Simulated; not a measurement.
# AgSbLi2, PBE: a self-consistent calculation at fixed positions

Program: an electronic-structure code (development build), plane waves with its own PAW datasets. The cell matches entry 1509445 of the Crystallography Open Database, at 0.997 times its volume per atom.

## Input

Lengths are in Å, energies in eV and positions fractional. Keys for the starting density, mixing and convergence are left out.

```yaml
crystal:
  lattice:
    - [0.0, 3.288231, 3.288231]
    - [3.288231, 0.0, 3.288231]
    - [3.288231, 3.288231, 0.0]
  atoms:
    - { symbol: Ag, position: [0.75, 0.75, 0.75] }
    - { symbol: Sb, position: [0.0, 0.0, 0.0] }
    - { symbol: Li, position: [0.25, 0.25, 0.25] }
    - { symbol: Li, position: [0.5, 0.5, 0.5] }
kpoints:
  mp_grid: { grid: [5, 5, 5], shift: [0.0, 0.0, 0.0] }
magnetization:
  spin_polarized: false
scf:
  occupations: { method: fermi_dirac }
  lower_state_search: "off"
hamiltonian:
  pseudopotentials: { kind: paw }
  xc: pbe
basis:
  ecutwfc: 420
```

## Result

- Free energy: -14486.2027 eV per cell, -3621.5507 eV per atom (its zero depends on the PAW datasets)
- Energy extrapolated to zero smearing: -14486.1991 eV per cell
- Valence electrons: 40
- k-points at the start of the run: 10
- Spin: not polarised

Electrons near each atom are the smooth valence density's integral over a sphere (radii in Å: Ag 1.40, Sb 1.40, Li 1.40). The spheres may overlap, only waves up to 11 Å⁻¹ are summed, and the values aren't ionic charges.

| Atom | Electrons |
|---|---|
| Ag 1 | 18.10 |
| Sb 2 | 13.22 |
| Li 3 | 2.70 |
| Li 4 | 2.60 |

Long-wave Fourier components of the smooth valence density, as its integral over the cell times exp(-iG·r), in electrons:

| h k l | d, Å | Re | Im |
|---|---|---|---|
| 0 0 1 | 3.797 | 8.51 | 12.5 |
| 0 1 0 | 3.797 | 8.51 | 12.5 |
| 1 0 0 | 3.797 | 8.51 | 12.5 |
| 1 1 1 | 3.797 | 8.51 | -12.5 |
| 0 1 1 | 3.288 | -3.87 | 0.00 |
| 1 0 1 | 3.288 | -3.87 | 0.00 |
| 1 1 0 | 3.288 | -3.87 | 0.00 |
| 0 1 -1 | 2.325 | 20.1 | 0.00 |
| 1 0 -1 | 2.325 | 20.1 | 0.00 |
| 1 1 2 | 2.325 | 20.1 | 0.00 |
| 1 2 1 | 2.325 | 20.1 | 0.00 |
| 1 -1 0 | 2.325 | 20.1 | 0.00 |
| 2 1 1 | 2.325 | 20.1 | 0.00 |
| 0 1 2 | 1.983 | 4.26 | -6.74 |

This state isn't known to be the ground state.
